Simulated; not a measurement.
# Ga8U8, r2SCAN +U: a self-consistent calculation at fixed positions

Program: an electronic-structure code (development build), plane waves with its own PAW datasets. The cell matches entry 1522410 of the Crystallography Open Database, at 1.000 times its volume per atom.

## Input

Lengths are in Å, energies in eV and positions fractional. Keys for the starting density, mixing and convergence are left out.

```yaml
crystal:
  lattice:
    - [4.7, 3.8, 0.0]
    - [4.7, -3.8, 0.0]
    - [0.0, 0.0, -9.42]
  atoms:
    - { symbol: Ga, position: [0.614, 0.906, 0.75] }
    - { symbol: Ga, position: [0.386, 0.094, 0.25] }
    - { symbol: Ga, position: [0.906, 0.614, 0.25] }
    - { symbol: Ga, position: [0.094, 0.386, 0.75] }
    - { symbol: Ga, position: [0.689, 0.311, 0.882] }
    - { symbol: Ga, position: [0.311, 0.689, 0.382] }
    - { symbol: Ga, position: [0.311, 0.689, 0.118] }
    - { symbol: Ga, position: [0.689, 0.311, 0.618] }
    - { symbol: U, position: [0.3, 0.3, 0.0] }
    - { symbol: U, position: [0.7, 0.7, 0.5] }
    - { symbol: U, position: [0.7, 0.7, 0.0] }
    - { symbol: U, position: [0.3, 0.3, 0.5] }
    - { symbol: U, position: [0.0, 0.0, 0.0] }
    - { symbol: U, position: [0.0, 0.0, 0.5] }
    - { symbol: U, position: [0.212, 0.788, 0.75] }
    - { symbol: U, position: [0.788, 0.212, 0.25] }
kpoints:
  mp_grid: { grid: [3, 3, 2], shift: [0.0, 0.0, 0.0] }
magnetization:
  spin_polarized: false
scf:
  occupations: { method: fermi_dirac }
hamiltonian:
  pseudopotentials: { kind: paw }
  xc: r2scan
  hubbard:
    projectors: all-electron-ortho-atomic
    sites: [{ species: U, l: f, u_eff: 2.27 }]
basis:
  ecutwfc: 500
```

## Result

- Free energy: -143085.2578 eV per cell, -8942.8286 eV per atom (its zero depends on the PAW datasets)
- Energy extrapolated to zero smearing: -143084.9730 eV per cell
- Valence electrons: 216
- k-points at the start of the run: 10 (the crystal's symmetry wasn't imposed)
- Spin: not polarised

Electrons near each atom are the smooth valence density's integral over a sphere (radii in Å: Ga 1.40, U 1.40). The spheres may overlap, only waves up to 11 Å⁻¹ are summed, and the values aren't ionic charges.

| Atom | Electrons |
|---|---|
| Ga 1 | 12.43 |
| Ga 2 | 12.43 |
| Ga 3 | 12.43 |
| Ga 4 | 12.43 |
| Ga 5 | 12.57 |
| Ga 6 | 12.57 |
| Ga 7 | 12.57 |
| Ga 8 | 12.57 |
| U 9 | 11.16 |
| U 10 | 11.16 |
| U 11 | 11.16 |
| U 12 | 11.16 |
| U 13 | 11.48 |
| U 14 | 11.46 |
| U 15 | 11.12 |
| U 16 | 11.12 |

Eigenvalues of the Hubbard occupation matrices (for one spin):

- U 9 5f: 0.04 0.05 0.05 0.07 0.07 0.25 0.84
- U 10 5f: 0.04 0.05 0.05 0.07 0.07 0.25 0.84
- U 11 5f: 0.04 0.05 0.05 0.07 0.07 0.25 0.84
- U 12 5f: 0.04 0.05 0.05 0.07 0.07 0.25 0.84
- U 13 5f: 0.04 0.05 0.05 0.12 0.24 0.37 0.64
- U 14 5f: 0.04 0.05 0.05 0.13 0.27 0.33 0.63
- U 15 5f: 0.04 0.05 0.05 0.06 0.17 0.21 0.76
- U 16 5f: 0.04 0.05 0.05 0.06 0.17 0.21 0.76

Long-wave Fourier components of the smooth valence density, as the integral over the cell of the density times exp(-iG·r), in electrons:

| h k l | d, Å | Re | Im |
|---|---|---|---|
| 0 1 0 | 5.910 | -2.16 | 0.00 |
| 1 0 0 | 5.910 | -2.16 | 0.00 |
| 0 1 1 | 5.006 | 11.4 | 0.00 |
| 0 1 -1 | 5.006 | -11.4 | 0.00 |
| 1 0 1 | 5.006 | -11.4 | 0.00 |
| 1 0 -1 | 5.006 | 11.4 | 0.00 |
| 0 0 2 | 4.710 | -2.73 | 0.00 |
| 1 1 0 | 4.700 | 7.58 | 0.00 |
| 1 -1 0 | 3.800 | -7.92 | 0.00 |
| 0 1 2 | 3.683 | -0.64 | 0.00 |
| 0 1 -2 | 3.683 | -0.61 | 0.00 |
| 1 0 2 | 3.683 | -0.61 | 0.00 |
| 1 0 -2 | 3.683 | -0.64 | 0.00 |
| 1 -1 1 | 3.524 | -13.4 | 0.00 |

This state isn't known to be the ground state.
